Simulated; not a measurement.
# Pb2Br2P2, r2SCAN: a self-consistent calculation at fixed positions

Program: an electronic-structure code (development build), plane waves with its own PAW datasets. The cell is a known structure type with other elements put in, at an estimated volume. It was generated, and needn't be a real material.

## Input

Lengths are in Å, energies in eV and positions fractional. Keys for the starting density, mixing and convergence are left out.

```yaml
crystal:
  lattice:
    - [4.304655, 0.0, 0.0]
    - [0.0, 4.304655, 0.0]
    - [0.0, 0.0, 7.816347]
  atoms:
    - { symbol: Pb, position: [0.0, 0.5, 0.195] }
    - { symbol: Pb, position: [0.5, 0.0, 0.805] }
    - { symbol: Br, position: [0.0, 0.5, 0.65] }
    - { symbol: Br, position: [0.5, 0.0, 0.35] }
    - { symbol: P, position: [0.5, 0.5, 0.0] }
    - { symbol: P, position: [0.0, 0.0, 0.0] }
kpoints:
  mp_grid: { grid: [4, 4, 3], shift: [0.0, 0.0, 0.5] }
magnetization:
  spin_polarized: false
scf:
  occupations: { method: fermi_dirac }
  lower_state_search: "off"
hamiltonian:
  pseudopotentials: { kind: paw }
  xc: r2scan
basis:
  ecutwfc: 500
```

## Result

- Free energy: -30944.6273 eV per cell, -5157.4379 eV per atom (its zero depends on the PAW datasets)
- Energy extrapolated to zero smearing: -30944.5873 eV per cell
- Valence electrons: 52
- k-points at the start of the run: 12
- Spin: not polarised

Electrons near each atom are the smooth valence density's integral over a sphere (radii in Å: Pb 1.40, Br 1.40, P 1.39). The spheres may overlap, only waves up to 11 Å⁻¹ are summed, and the values aren't ionic charges.

| Atom | Electrons |
|---|---|
| Pb 1 | 12.07 |
| Pb 2 | 12.07 |
| Br 3 | 6.06 |
| Br 4 | 6.06 |
| P 5 | 4.46 |
| P 6 | 4.46 |

Long-wave Fourier components of the smooth valence density, as its integral over the cell times exp(-iG·r), in electrons:

| h k l | d, Å | Re | Im |
|---|---|---|---|
| 0 0 1 | 7.816 | 9.64 | 0.00 |
| 0 0 2 | 3.908 | -11.6 | 0.00 |
| 0 1 1 | 3.771 | 0.00 | 10.5 |
| 0 1 -1 | 3.771 | 0.00 | -10.5 |
| 1 0 1 | 3.771 | 0.00 | -10.5 |
| 1 0 -1 | 3.771 | 0.00 | 10.5 |
| 1 1 0 | 3.044 | -17.4 | 0.00 |
| 1 -1 0 | 3.044 | -17.4 | 0.00 |
| 0 1 2 | 2.893 | 0.00 | 14.3 |
| 0 1 -2 | 2.893 | 0.00 | -14.3 |
| 1 0 2 | 2.893 | 0.00 | -14.3 |
| 1 0 -2 | 2.893 | 0.00 | 14.3 |
| 1 1 1 | 2.836 | 1.28 | 0.00 |
| 1 1 -1 | 2.836 | 1.28 | 0.00 |

This state isn't known to be the ground state.
